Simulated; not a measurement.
# Cd2O2S4Nd2, r2SCAN: a self-consistent calculation at fixed positions

Program: an electronic-structure code (development build), plane waves with its own PAW datasets. The cell is a known structure type with other elements put in, then strained and with its atoms displaced. It was generated, and needn't be a real material.

## Input

Lengths are in Å, energies in eV and positions fractional. Keys for the starting density, mixing and convergence are left out.

```yaml
crystal:
  lattice:
    - [-0.023672, -0.006002, 3.948355]
    - [-0.062121, -8.295574, 0.012726]
    - [5.929027, 0.062732, 1.937315]
  atoms:
    - { symbol: Cd, position: [0.485491, 0.501926, 0.993463] }
    - { symbol: Cd, position: [0.99196, 0.999821, 0.006153] }
    - { symbol: O, position: [0.834191, 0.939802, 0.330889] }
    - { symbol: O, position: [0.158824, 0.064421, 0.669158] }
    - { symbol: S, position: [0.536587, 0.804933, 0.917804] }
    - { symbol: S, position: [0.45307, 0.199958, 0.080774] }
    - { symbol: Nd, position: [0.261611, 0.78979, 0.460593] }
    - { symbol: Nd, position: [0.732589, 0.205792, 0.536004] }
    - { symbol: S, position: [0.846105, 0.534598, 0.273282] }
    - { symbol: S, position: [0.142805, 0.473582, 0.725921] }
kpoints:
  mp_grid: { grid: [5, 2, 3], shift: [0.5, 0.5, 0.0] }
magnetization:
  spin_polarized: false
scf:
  occupations: { method: fermi_dirac }
  lower_state_search: standard
hamiltonian:
  pseudopotentials: { kind: paw }
  xc: r2scan
basis:
  ecutwfc: 500
```

## Result

- Free energy: -35992.4422 eV per cell, -3599.2442 eV per atom (its zero depends on the PAW datasets)
- Energy extrapolated to zero smearing: -35992.0563 eV per cell
- Valence electrons: 104
- k-points at the start of the run: 15
- Spin: not polarised

Electrons near each atom are the smooth valence density's integral over a sphere (radii in Å: Cd 1.40, O 0.95, S 1.32, Nd 1.40). The spheres may overlap, only waves up to 11 Å⁻¹ are summed, and the values aren't ionic charges.

| Atom | Electrons |
|---|---|
| Cd 1 | 18.87 |
| Cd 2 | 19.06 |
| O 3 | 5.69 |
| O 4 | 5.66 |
| S 5 | 5.33 |
| S 6 | 5.32 |
| Nd 7 | 11.30 |
| Nd 8 | 11.31 |
| S 9 | 5.27 |
| S 10 | 5.30 |

Long-wave Fourier components of the smooth valence density, as its integral over the cell times exp(-iG·r), in electrons:

| h k l | d, Å | Re | Im |
|---|---|---|---|
| 0 1 0 | 8.294 | 10.1 | 0.41 |
| 0 0 1 | 5.940 | 15.7 | -0.15 |
| 0 1 -1 | 4.872 | -11.8 | 1.52 |
| 0 1 1 | 4.787 | -0.43 | -1.16 |
| 0 2 0 | 4.147 | 24.9 | -1.17 |
| 1 0 0 | 3.760 | 1.21 | -0.61 |
| 1 0 1 | 3.733 | 0.88 | -1.84 |
| 1 1 0 | 3.436 | 36.3 | 2.27 |
| 0 2 -1 | 3.430 | 29.4 | 0.09 |
| 1 -1 0 | 3.414 | 18.9 | 2.25 |
| 1 -1 1 | 3.408 | 34.9 | 1.97 |
| 1 1 1 | 3.400 | 17.7 | 1.30 |
| 0 2 1 | 3.371 | 36.0 | 0.53 |
| 0 0 2 | 2.970 | 31.0 | 0.32 |

This state isn't known to be the ground state.
